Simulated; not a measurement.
# Ir8Sr4Ge2, r2SCAN: a self-consistent calculation at fixed positions

Program: an electronic-structure code (development build), plane waves with its own PAW datasets. The cell is a known structure type with other elements put in, at an estimated volume. It was generated, and needn't be a real material.

## Input

Lengths are in Å, energies in eV and positions fractional. Keys for the starting density, mixing and convergence are left out.

```yaml
crystal:
  lattice:
    - [-9.392546, 0.0, 0.0]
    - [0.0, -4.814548, 3.384294]
    - [0.0, 4.814548, 3.384294]
  atoms:
    - { symbol: Ir, position: [0.4381, 0.1397, 0.5761] }
    - { symbol: Ir, position: [0.5619, 0.5761, 0.1397] }
    - { symbol: Ir, position: [0.0619, 0.1397, 0.5761] }
    - { symbol: Ir, position: [0.9381, 0.5761, 0.1397] }
    - { symbol: Sr, position: [0.75, 0.3625, 0.7417] }
    - { symbol: Sr, position: [0.25, 0.7417, 0.3625] }
    - { symbol: Ir, position: [0.75, 0.8363, 0.6957] }
    - { symbol: Ir, position: [0.25, 0.6957, 0.8363] }
    - { symbol: Ge, position: [0.75, 0.7632, 0.3122] }
    - { symbol: Ge, position: [0.25, 0.3122, 0.7632] }
    - { symbol: Ir, position: [0.75, 0.1121, 0.2645] }
    - { symbol: Ir, position: [0.25, 0.2645, 0.1121] }
    - { symbol: Sr, position: [0.0, 0.0, 0.0] }
    - { symbol: Sr, position: [0.5, 0.0, 0.0] }
kpoints:
  mp_grid: { grid: [2, 3, 3], shift: [0.0, 0.0, 0.0] }
magnetization:
  spin_polarized: false
scf:
  occupations: { method: fermi_dirac }
  lower_state_search: "off"
hamiltonian:
  pseudopotentials: { kind: paw }
  xc: r2scan
basis:
  ecutwfc: 500
```

## Result

- Free energy: -118399.7229 eV per cell, -8457.1231 eV per atom (its zero depends on the PAW datasets)
- Energy extrapolated to zero smearing: -118399.4902 eV per cell
- Valence electrons: 204
- k-points at the start of the run: 8
- Spin: not polarised

Electrons near each atom are the smooth valence density's integral over a sphere (radii in Å: Ir 1.40, Sr 1.40, Ge 1.40). The spheres may overlap, only waves up to 11 Å⁻¹ are summed, and the values aren't ionic charges.

| Atom | Electrons |
|---|---|
| Ir 1 | 16.02 |
| Ir 2 | 16.02 |
| Ir 3 | 16.02 |
| Ir 4 | 16.02 |
| Sr 5 | 8.30 |
| Sr 6 | 8.30 |
| Ir 7 | 16.11 |
| Ir 8 | 16.11 |
| Ge 9 | 14.84 |
| Ge 10 | 14.84 |
| Ir 11 | 16.13 |
| Ir 12 | 16.13 |
| Sr 13 | 8.32 |
| Sr 14 | 8.32 |

Long-wave Fourier components of the smooth valence density, as its integral over the cell times exp(-iG·r), in electrons:

| h k l | d, Å | Re | Im |
|---|---|---|---|
| 0 0 1 | 5.537 | 11.4 | -3.91 |
| 0 1 0 | 5.537 | 11.4 | -3.91 |
| 0 1 -1 | 4.814 | -36.1 | 0.00 |
| 1 0 1 | 4.770 | 26.8 | -8.75 |
| 1 0 -1 | 4.770 | -26.8 | -8.75 |
| 1 1 0 | 4.770 | -26.8 | 8.75 |
| 1 -1 0 | 4.770 | 26.8 | 8.75 |
| 2 0 0 | 4.696 | -39.2 | 0.00 |
| 1 1 -1 | 4.285 | 4.48 | 0.00 |
| 1 -1 1 | 4.285 | -4.48 | 0.00 |
| 2 0 1 | 3.582 | 4.20 | -9.04 |
| 2 0 -1 | 3.582 | 4.20 | 9.04 |
| 2 1 0 | 3.582 | 4.20 | -9.04 |
| 2 -1 0 | 3.582 | 4.20 | 9.04 |

This state isn't known to be the ground state.
